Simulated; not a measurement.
# CaAu2Ge2, a composed functional: a self-consistent calculation at fixed positions

Program: an electronic-structure code (development build), plane waves with its own PAW datasets. The cell is strained, with displaced atoms. It was generated, and needn't be a real material.

## Input

Lengths are in Å, energies in eV and positions fractional. Keys for the starting density, mixing and convergence are left out.

```yaml
crystal:
  lattice:
    - [-0.013241, 4.347904, -0.021913]
    - [4.372641, -0.013241, -0.002455]
    - [2.182534, 2.192633, -5.075304]
  atoms:
    - { symbol: Ca, position: [0.021513, 0.997099, 0.97683] }
    - { symbol: Au, position: [0.757566, 0.22872, 0.494488] }
    - { symbol: Au, position: [0.267387, 0.727399, 0.505093] }
    - { symbol: Ge, position: [0.343957, 0.376163, 0.264191] }
    - { symbol: Ge, position: [0.606623, 0.614414, 0.758929] }
kpoints:
  mp_grid: { grid: [5, 5, 4], shift: [0.0, 0.5, 0.5] }
magnetization:
  spin_polarized: false
scf:
  occupations: { method: gaussian, width: 0.0998 }
  lower_state_search: "off"
hamiltonian:
  pseudopotentials: { kind: paw }
  xc: { exchange: rpw86, correlation: pbe }
basis:
  ecutwfc: 420
```

## Result

- Free energy: -36947.3068 eV per cell, -7389.4614 eV per atom (its zero depends on the PAW datasets)
- Energy extrapolated to zero smearing: -36947.3019 eV per cell
- Valence electrons: 76
- k-points at the start of the run: 50
- Spin: not polarised

Electrons near each atom are the smooth valence density's integral over a sphere (radii in Å: Ca 1.40, Au 1.40, Ge 1.40). The spheres may overlap, only waves up to 11 Å⁻¹ are summed, and the values aren't ionic charges.

| Atom | Electrons |
|---|---|
| Ca 1 | 8.43 |
| Au 2 | 18.11 |
| Au 3 | 18.11 |
| Ge 4 | 13.37 |
| Ge 5 | 13.26 |

Long-wave Fourier components of the smooth valence density, as its integral over the cell times exp(-iG·r), in electrons:

| h k l | d, Å | Re | Im |
|---|---|---|---|
| 0 0 1 | 5.063 | -24.3 | 1.12 |
| 0 1 1 | 4.016 | -8.94 | 1.64 |
| 0 1 0 | 4.013 | -9.57 | -0.38 |
| 1 0 1 | 4.010 | -7.35 | -1.40 |
| 1 0 0 | 3.981 | -8.99 | -3.18 |
| 1 -1 0 | 3.092 | 1.67 | 6.78 |
| 1 1 1 | 3.074 | 1.34 | 0.91 |
| 1 0 2 | 2.679 | 15.6 | 1.06 |
| 0 1 2 | 2.673 | 19.6 | 0.16 |
| 0 1 -1 | 2.670 | 18.1 | 0.74 |
| 1 0 -1 | 2.653 | 17.7 | 1.62 |
| 1 -1 1 | 2.647 | 26.2 | -4.42 |
| 1 1 2 | 2.637 | 24.8 | 2.11 |
| 1 -1 -1 | 2.632 | 23.2 | -6.27 |

This state isn't known to be the ground state.
